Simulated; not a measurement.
# Cu4Mg2, PBE: a self-consistent calculation at fixed positions

Program: an electronic-structure code (development build), plane waves with its own PAW datasets. The cell is strained, with displaced atoms. It was generated, and needn't be a real material.

## Input

Lengths are in Å, energies in eV and positions fractional. Keys for the starting density, mixing and convergence are left out.

```yaml
crystal:
  lattice:
    - [-0.044588, 3.45838, 3.467397]
    - [3.472653, -0.012471, 3.43528]
    - [3.515064, 3.468674, -0.054882]
  atoms:
    - { symbol: Cu, position: [0.003223, 0.026205, 0.931104] }
    - { symbol: Cu, position: [0.537973, 0.037351, 0.973439] }
    - { symbol: Cu, position: [0.976123, 0.994928, 0.473007] }
    - { symbol: Cu, position: [0.040992, 0.482763, 0.937861] }
    - { symbol: Mg, position: [0.384301, 0.385725, 0.348668] }
    - { symbol: Mg, position: [0.623241, 0.628457, 0.588431] }
kpoints:
  mp_grid: { grid: [5, 5, 5], shift: [0.5, 0.0, 0.0] }
magnetization:
  spin_polarized: false
scf:
  occupations: { method: fermi_dirac }
  lower_state_search: "off"
hamiltonian:
  pseudopotentials: { kind: paw }
  xc: pbe
basis:
  ecutwfc: 420
```

## Result

- Free energy: -30348.5897 eV per cell, -5058.0983 eV per atom (its zero depends on the PAW datasets)
- Energy extrapolated to zero smearing: -30348.5530 eV per cell
- Valence electrons: 96
- k-points at the start of the run: 63
- Spin: not polarised

Electrons near each atom are the smooth valence density's integral over a sphere (radii in Å: Cu 1.40, Mg 1.40). The spheres may overlap, only waves up to 11 Å⁻¹ are summed, and the values aren't ionic charges.

| Atom | Electrons |
|---|---|
| Cu 1 | 18.89 |
| Cu 2 | 18.87 |
| Cu 3 | 18.75 |
| Cu 4 | 18.80 |
| Mg 5 | 8.98 |
| Mg 6 | 9.00 |

Long-wave Fourier components of the smooth valence density, as its integral over the cell times exp(-iG·r), in electrons:

| h k l | d, Å | Re | Im |
|---|---|---|---|
| 0 0 1 | 4.069 | 18.4 | 10.7 |
| 1 0 0 | 4.053 | 20.6 | 2.09 |
| 0 1 0 | 4.004 | 20.3 | -7.18 |
| 1 1 1 | 3.985 | -20.6 | 0.74 |
| 0 1 1 | 3.515 | 2.45 | -7.39 |
| 1 1 0 | 3.478 | 2.23 | 9.30 |
| 1 0 1 | 3.470 | 0.38 | 4.69 |
| 1 0 -1 | 2.504 | 9.74 | -11.2 |
| 1 -1 0 | 2.470 | 13.6 | 8.46 |
| 1 1 2 | 2.469 | -14.1 | 4.75 |
| 0 1 -1 | 2.465 | 9.85 | -10.1 |
| 2 1 1 | 2.448 | -13.3 | -11.2 |
| 1 2 1 | 2.442 | -10.7 | 6.30 |
| 0 1 2 | 2.131 | 31.7 | 6.55 |

This state isn't known to be the ground state.
